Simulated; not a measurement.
# Sm2Pt6, PBE: a self-consistent calculation at fixed positions

Program: an electronic-structure code (development build), plane waves with its own PAW datasets. The cell matches entry 2310230 of the Crystallography Open Database, at 1.022 times its volume per atom.

## Input

Lengths are in Å, energies in eV and positions fractional. Keys for the starting density, mixing and convergence are left out.

```yaml
crystal:
  lattice:
    - [4.09360097, 0.0, 4.09360097]
    - [0.0, 4.09360097, 0.0]
    - [4.09360097, 0.0, -4.09360097]
  atoms:
    - { symbol: Sm, position: [0.0, 0.0, 0.0] }
    - { symbol: Sm, position: [0.5, 0.0, 0.5] }
    - { symbol: Pt, position: [0.25, 0.5, 0.75] }
    - { symbol: Pt, position: [0.75, 0.5, 0.25] }
    - { symbol: Pt, position: [0.0, 0.0, 0.5] }
    - { symbol: Pt, position: [0.5, 0.0, 0.0] }
    - { symbol: Pt, position: [0.25, 0.5, 0.25] }
    - { symbol: Pt, position: [0.75, 0.5, 0.75] }
kpoints:
  mp_grid: { grid: [3, 5, 3], shift: [0.5, 0.5, 0.5] }
magnetization:
  spin_polarized: true
scf:
  occupations: { method: fermi_dirac, width: 0.0589 }
hamiltonian:
  pseudopotentials: { kind: paw }
  xc: pbe
basis:
  ecutwfc: 420
```

## Result

- Free energy: -91632.3711 eV per cell, -11454.0464 eV per atom (its zero depends on the PAW datasets)
- Energy extrapolated to zero smearing: -91632.2585 eV per cell
- Valence electrons: 140
- k-points at the start of the run: 23 (the crystal's symmetry wasn't imposed)
- Spin: collinear
- Total spin moment of the cell: about 9.6 μB

Electrons near each atom are the smooth valence density's integral over a sphere (radii in Å: Sm 1.40, Pt 1.40). The spheres may overlap, only waves up to 11 Å⁻¹ are summed, and the values aren't ionic charges. The spin moments are the program's own, from other spheres that don't overlap.

| Atom | Electrons | Spin moment, μB |
|---|---|---|
| Sm 1 | 14.02 | 5.13 |
| Sm 2 | 14.02 | 5.13 |
| Pt 3 | 17.03 | -0.14 |
| Pt 4 | 17.03 | -0.14 |
| Pt 5 | 17.03 | -0.13 |
| Pt 6 | 17.03 | -0.13 |
| Pt 7 | 17.03 | -0.14 |
| Pt 8 | 17.03 | -0.14 |

Long-wave Fourier components of the smooth valence density, as its integral over the cell times exp(-iG·r), in electrons:

| h k l | d, Å | Re | Im |
|---|---|---|---|
| 0 1 0 | 4.094 | -4.84 | 0.00 |
| 1 0 1 | 4.094 | -4.83 | 0.00 |
| 1 0 -1 | 4.094 | -4.83 | 0.00 |
| 0 0 2 | 2.895 | -4.27 | 0.00 |
| 1 1 1 | 2.895 | -4.26 | 0.00 |
| 1 1 -1 | 2.895 | -4.26 | 0.00 |
| 1 -1 1 | 2.895 | -4.26 | 0.00 |
| 1 -1 -1 | 2.895 | -4.26 | 0.00 |
| 2 0 0 | 2.895 | -4.27 | 0.00 |
| 0 1 2 | 2.363 | 62.6 | 0.00 |
| 0 1 -2 | 2.363 | 62.6 | 0.00 |
| 2 1 0 | 2.363 | 62.6 | 0.00 |
| 2 -1 0 | 2.363 | 62.6 | 0.00 |
| 0 2 0 | 2.047 | 50.3 | 0.00 |

This state isn't known to be the ground state. An open f shell has many self-consistent states, and a run often ends in a higher one.
